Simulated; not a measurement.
# SrNdH2O8, r2SCAN +U: a self-consistent calculation at fixed positions

Program: an electronic-structure code (development build), plane waves with its own PAW datasets. The cell is a crystal's, with a point defect. It was generated, and needn't be a real material.

## Input

Lengths are in Å, energies in eV and positions fractional. Keys for the starting density, mixing and convergence are left out.

```yaml
crystal:
  lattice:
    - [0.003477, 5.145282, -0.004283]
    - [5.145862, 0.003477, -6.4e-05]
    - [2.574739, 2.579025, -5.542721]
  atoms:
    - { symbol: Sr, position: [0.905171, 0.634037, 0.752104] }
    - { symbol: Nd, position: [0.113383, 0.403131, 0.244964] }
    - { symbol: H, position: [0.365569, 0.113449, 0.767432] }
    - { symbol: H, position: [0.622012, 0.894714, 0.262297] }
    - { symbol: O, position: [0.209362, 0.359807, 0.588668] }
    - { symbol: O, position: [0.842856, 0.192479, 0.079724] }
    - { symbol: O, position: [0.666161, 0.075602, 0.582456] }
    - { symbol: O, position: [0.541616, 0.703646, 0.084567] }
    - { symbol: O, position: [0.785832, 0.62334, 0.42312] }
    - { symbol: O, position: [0.1336, 0.817022, 0.927793] }
    - { symbol: O, position: [0.303905, 0.941677, 0.418175] }
    - { symbol: O, position: [0.441109, 0.272777, 0.927653] }
kpoints:
  mp_grid: { grid: [4, 4, 3], shift: [0.5, 0.5, 0.0] }
magnetization:
  spin_polarized: false
scf:
  occupations: { method: methfessel_paxton, width: 0.0119 }
hamiltonian:
  pseudopotentials: { kind: paw }
  xc: r2scan
  hubbard:
    projectors: all-electron-ortho-atomic
    sites: [{ species: Nd, l: f, u_eff: 6.34 }]
total_charge: 2
basis:
  ecutwfc: 500
```

## Result

- Free energy: -15462.5178 eV per cell, -1288.5432 eV per atom (its zero depends on the PAW datasets)
- Energy extrapolated to zero smearing: -15462.5177 eV per cell
- Valence electrons: 72
- k-points at the start of the run: 24
- Spin: not polarised

Electrons near each atom are the smooth valence density's integral over a sphere (radii in Å: Sr 1.40, Nd 1.40, H 0.66, O 0.95). The spheres may overlap, only waves up to 11 Å⁻¹ are summed, and the values aren't ionic charges.

| Atom | Electrons |
|---|---|
| Sr 1 | 8.19 |
| Nd 2 | 11.18 |
| H 3 | 0.35 |
| H 4 | 0.34 |
| O 5 | 5.23 |
| O 6 | 5.23 |
| O 7 | 5.19 |
| O 8 | 5.25 |
| O 9 | 5.27 |
| O 10 | 5.30 |
| O 11 | 5.23 |
| O 12 | 5.19 |

Eigenvalues of the Hubbard occupation matrices (for one spin):

- Nd 2 4f: 0.02 0.02 0.02 0.04 0.05 0.18 0.99

Long-wave Fourier components of the smooth valence density, as its integral over the cell times exp(-iG·r), in electrons:

| h k l | d, Å | Re | Im |
|---|---|---|---|
| 0 0 1 | 5.540 | 0.82 | -3.10 |
| 1 0 1 | 4.670 | -4.50 | -1.41 |
| 0 1 1 | 4.667 | -4.18 | 3.66 |
| 0 1 0 | 4.667 | -7.13 | -1.41 |
| 1 0 0 | 4.664 | 6.48 | -2.80 |
| 1 1 1 | 3.641 | 1.37 | 1.91 |
| 1 -1 0 | 3.636 | -4.50 | -0.03 |
| 1 1 2 | 3.044 | 14.4 | -1.87 |
| 1 -1 1 | 3.042 | 13.9 | 1.61 |
| 1 1 0 | 3.041 | -12.0 | 1.53 |
| 1 -1 -1 | 3.038 | -10.9 | -0.59 |
| 1 0 2 | 3.003 | -3.46 | 2.29 |
| 0 1 2 | 3.001 | 1.33 | 1.01 |
| 0 1 -1 | 3.001 | 0.80 | -2.19 |

This state isn't known to be the ground state.
